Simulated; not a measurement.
# Sn2NbIrNi, r2SCAN: a self-consistent calculation at fixed positions

Program: an electronic-structure code (development build), plane waves with its own PAW datasets. The cell is a crystal's, with a point defect. It was generated, and needn't be a real material.

## Input

Lengths are in Å, energies in eV and positions fractional. Keys for the starting density, mixing and convergence are left out.

```yaml
crystal:
  lattice:
    - [0.017356, 4.354999, 0.010792]
    - [4.319069, 0.017356, 0.009369]
    - [2.157465, 2.173797, -5.028498]
  atoms:
    - { symbol: Sn, position: [0.350459, 0.436741, 0.23262] }
    - { symbol: Sn, position: [0.620583, 0.588611, 0.766105] }
    - { symbol: Nb, position: [0.996915, 0.949627, 0.028049] }
    - { symbol: Ir, position: [0.76227, 0.259532, 0.485249] }
    - { symbol: Ni, position: [0.269676, 0.749961, 0.487304] }
kpoints:
  mp_grid: { grid: [5, 5, 4], shift: [0.0, 0.5, 0.5] }
magnetization:
  spin_polarized: false
scf:
  occupations: { method: cold, width: 0.0146 }
  lower_state_search: "off"
hamiltonian:
  pseudopotentials: { kind: paw }
  xc: r2scan
basis:
  ecutwfc: 500
```

## Result

- Free energy: -34431.6805 eV per cell, -6886.3361 eV per atom (its zero depends on the PAW datasets)
- Energy extrapolated to zero smearing: -34431.6804 eV per cell
- Valence electrons: 76
- k-points at the start of the run: 50
- Spin: not polarised

Electrons near each atom are the smooth valence density's integral over a sphere (radii in Å: Sn 1.40, Nb 1.40, Ir 1.40, Ni 1.38). The spheres may overlap, only waves up to 11 Å⁻¹ are summed, and the values aren't ionic charges.

| Atom | Electrons |
|---|---|
| Sn 1 | 12.89 |
| Sn 2 | 12.72 |
| Nb 3 | 10.92 |
| Ir 4 | 16.19 |
| Ni 5 | 17.71 |

Long-wave Fourier components of the smooth valence density, as its integral over the cell times exp(-iG·r), in electrons:

| h k l | d, Å | Re | Im |
|---|---|---|---|
| 0 0 1 | 5.038 | -17.9 | -4.36 |
| 1 0 0 | 4.005 | -5.45 | -3.71 |
| 1 0 1 | 3.990 | -6.86 | -0.20 |
| 0 1 0 | 3.976 | -10.3 | 6.95 |
| 0 1 1 | 3.964 | -1.57 | -0.66 |
| 1 1 1 | 3.079 | -0.79 | 2.44 |
| 1 -1 0 | 3.054 | -2.21 | 2.49 |
| 1 0 -1 | 2.666 | 16.6 | 5.93 |
| 0 1 -1 | 2.657 | 10.6 | -1.81 |
| 1 0 2 | 2.653 | 12.0 | -5.34 |
| 0 1 2 | 2.646 | 15.9 | 2.98 |
| 1 1 0 | 2.635 | 30.1 | -0.84 |
| 1 1 2 | 2.620 | 26.4 | 0.76 |
| 1 -1 -1 | 2.612 | 22.8 | -4.87 |

This state isn't known to be the ground state.
